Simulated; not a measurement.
# Bi4P6, PBE: a self-consistent calculation at fixed positions

Program: an electronic-structure code (development build), plane waves with its own PAW datasets. The cell is a known structure type with other elements put in, then strained and with its atoms displaced. It was generated, and needn't be a real material.

## Input

Lengths are in Å, energies in eV and positions fractional. Keys for the starting density, mixing and convergence are left out.

```yaml
crystal:
  lattice:
    - [-4.735961, 0.043745, 4.466502]
    - [4.708751, -0.013567, 4.437753]
    - [-0.056707, 7.148458, 4.476108]
  atoms:
    - { symbol: Bi, position: [0.735136, 0.23655, 0.506469] }
    - { symbol: Bi, position: [0.243726, 0.757307, 0.495568] }
    - { symbol: P, position: [0.12234, 0.131342, 0.131978] }
    - { symbol: P, position: [0.274204, 0.24897, 0.86642] }
    - { symbol: P, position: [0.867075, 0.895293, 0.863593] }
    - { symbol: P, position: [0.710032, 0.728007, 0.152755] }
    - { symbol: P, position: [0.86368, 0.855072, 0.270908] }
    - { symbol: P, position: [0.131953, 0.115608, 0.720058] }
    - { symbol: Bi, position: [0.742067, 0.291139, 0.978271] }
    - { symbol: Bi, position: [0.269326, 0.721245, 0.014202] }
kpoints:
  mp_grid: { grid: [3, 3, 3], shift: [0.0, 0.0, 0.5] }
magnetization:
  spin_polarized: false
scf:
  occupations: { method: fermi_dirac, width: 0.0211 }
  lower_state_search: "off"
hamiltonian:
  pseudopotentials: { kind: paw }
  xc: pbe
basis:
  ecutwfc: 420
```

## Result

- Free energy: -54111.5598 eV per cell, -5411.1560 eV per atom (its zero depends on the PAW datasets)
- Energy extrapolated to zero smearing: -54111.5556 eV per cell
- Valence electrons: 90
- k-points at the start of the run: 14
- Spin: not polarised

Electrons near each atom are the smooth valence density's integral over a sphere (radii in Å: Bi 1.40, P 1.39). The spheres may overlap, only waves up to 11 Å⁻¹ are summed, and the values aren't ionic charges.

| Atom | Electrons |
|---|---|
| Bi 1 | 12.56 |
| Bi 2 | 12.56 |
| P 3 | 5.14 |
| P 4 | 4.98 |
| P 5 | 5.19 |
| P 6 | 4.94 |
| P 7 | 5.02 |
| P 8 | 5.06 |
| Bi 9 | 12.60 |
| Bi 10 | 12.60 |

Long-wave Fourier components of the smooth valence density, as its integral over the cell times exp(-iG·r), in electrons:

| h k l | d, Å | Re | Im |
|---|---|---|---|
| 0 0 1 | 7.133 | 9.16 | 0.52 |
| 1 0 1 | 5.943 | 4.13 | 0.17 |
| 0 1 0 | 5.892 | 6.55 | 0.22 |
| 1 0 0 | 5.884 | 6.10 | 0.20 |
| 0 1 1 | 5.877 | 6.77 | 0.64 |
| 1 -1 0 | 4.722 | -23.8 | -1.01 |
| 1 1 1 | 4.452 | -3.36 | -2.10 |
| 1 -1 1 | 3.959 | 8.13 | 0.49 |
| 1 -1 -1 | 3.916 | 5.86 | 2.03 |
| 1 0 2 | 3.862 | -8.71 | -1.00 |
| 0 1 -1 | 3.836 | -11.7 | -1.05 |
| 0 1 2 | 3.823 | -3.27 | -0.71 |
| 1 0 -1 | 3.814 | -2.05 | -0.32 |
| 1 1 2 | 3.788 | 31.8 | 0.77 |

This state isn't known to be the ground state.
